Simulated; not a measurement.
# CoSn7O16, PBE +U: a self-consistent calculation at fixed positions

Program: an electronic-structure code (development build), plane waves with its own PAW datasets. The cell is a crystal's, with a point defect. It was generated, and needn't be a real material.

## Input

Lengths are in Å, energies in eV and positions fractional. Keys for the starting density, mixing and convergence are left out.

```yaml
crystal:
  lattice:
    - [4.75690668, 4.75690668, 0.0]
    - [-4.75690668, 4.75690668, 0.0]
    - [0.0, 0.0, 6.27911682]
  atoms:
    - { symbol: Co, position: [0.0, 0.0, 0.0], spin: 3.0 }
    - { symbol: Sn, position: [0.0, 0.0, 0.5] }
    - { symbol: Sn, position: [0.5, 0.5, 0.0] }
    - { symbol: Sn, position: [0.5, 0.5, 0.5] }
    - { symbol: Sn, position: [0.5, 0.0, 0.25] }
    - { symbol: Sn, position: [0.5, 0.0, 0.75] }
    - { symbol: Sn, position: [0.0, 0.5, 0.25] }
    - { symbol: Sn, position: [0.0, 0.5, 0.75] }
    - { symbol: O, position: [0.304, 0.0, 0.0] }
    - { symbol: O, position: [0.304, 0.0, 0.5] }
    - { symbol: O, position: [0.804, 0.5, 0.0] }
    - { symbol: O, position: [0.804, 0.5, 0.5] }
    - { symbol: O, position: [0.696, 0.0, 0.0] }
    - { symbol: O, position: [0.696, 0.0, 0.5] }
    - { symbol: O, position: [0.196, 0.5, 0.0] }
    - { symbol: O, position: [0.196, 0.5, 0.5] }
    - { symbol: O, position: [0.5, 0.696, 0.25] }
    - { symbol: O, position: [0.5, 0.696, 0.75] }
    - { symbol: O, position: [0.0, 0.196, 0.25] }
    - { symbol: O, position: [0.0, 0.196, 0.75] }
    - { symbol: O, position: [0.5, 0.304, 0.25] }
    - { symbol: O, position: [0.5, 0.304, 0.75] }
    - { symbol: O, position: [0.0, 0.804, 0.25] }
    - { symbol: O, position: [0.0, 0.804, 0.75] }
kpoints:
  mp_grid: { grid: [3, 3, 3], shift: [0.5, 0.5, 0.5] }
magnetization:
  spin_polarized: true
scf:
  occupations: { method: gaussian, width: 0.0121 }
hamiltonian:
  pseudopotentials: { kind: paw }
  xc: pbe
  hubbard:
    sites: [{ species: Co, l: d, u_eff: 4.4 }]
    projectors: all-electron-ortho-atomic
basis:
  ecutwfc: 420
```

## Result

- Free energy: -56367.0937 eV per cell, -2348.6289 eV per atom (its zero depends on the PAW datasets)
- Energy extrapolated to zero smearing: -56367.0936 eV per cell
- Valence electrons: 211
- k-points at the start of the run: 8
- Spin: collinear

Electrons near each atom are the smooth valence density's integral over a sphere (radii in Å: Co 1.39, Sn 1.40, O 0.95). The spheres may overlap, only waves up to 11 Å⁻¹ are summed, and the values aren't ionic charges. The spin moments are the program's own, from other spheres that don't overlap.

| Atom | Electrons | Spin moment, μB |
|---|---|---|
| Co 1 | 16.58 | 1.97 |
| Sn 2 | 12.78 | 0.00 |
| Sn 3 | 12.79 | 0.00 |
| Sn 4 | 12.79 | 0.00 |
| Sn 5 | 12.80 | 0.00 |
| Sn 6 | 12.80 | 0.00 |
| Sn 7 | 12.80 | 0.00 |
| Sn 8 | 12.80 | 0.00 |
| O 9 | 5.70 | -0.11 |
| O 10 | 5.79 | -0.02 |
| O 11 | 5.79 | -0.02 |
| O 12 | 5.78 | -0.05 |
| O 13 | 5.70 | -0.11 |
| O 14 | 5.79 | -0.02 |
| O 15 | 5.79 | -0.02 |
| O 16 | 5.78 | -0.05 |
| O 17 | 5.79 | -0.01 |
| O 18 | 5.79 | -0.01 |
| O 19 | 5.70 | -0.15 |
| O 20 | 5.70 | -0.15 |
| O 21 | 5.79 | -0.01 |
| O 22 | 5.79 | -0.01 |
| O 23 | 5.70 | -0.15 |
| O 24 | 5.70 | -0.15 |

Eigenvalues of the Hubbard occupation matrices (spin up; spin down):

- Co 1 3d: 0.74 0.86 1.00 1.00 1.00; 0.09 0.21 0.23 1.00 1.00

Long-wave Fourier components of the smooth valence density, as its integral over the cell times exp(-iG·r), in electrons:

| h k l | d, Å | Re | Im |
|---|---|---|---|
| 0 1 0 | 6.727 | 3.59 | 0.00 |
| 1 0 0 | 6.727 | 3.55 | 0.00 |
| 0 0 1 | 6.279 | 3.67 | 0.00 |
| 1 1 0 | 4.757 | 3.90 | 0.00 |
| 1 -1 0 | 4.757 | 3.90 | 0.00 |
| 0 1 1 | 4.590 | 3.88 | 0.00 |
| 0 1 -1 | 4.590 | 3.88 | 0.00 |
| 1 0 1 | 4.590 | 3.97 | 0.00 |
| 1 0 -1 | 4.590 | 3.97 | 0.00 |
| 1 1 1 | 3.792 | 4.11 | 0.00 |
| 1 1 -1 | 3.792 | 4.11 | 0.00 |
| 1 -1 1 | 3.792 | 4.11 | 0.00 |
| 1 -1 -1 | 3.792 | 4.11 | 0.00 |
| 0 2 0 | 3.364 | 82.5 | 0.00 |

This state isn't known to be the ground state.
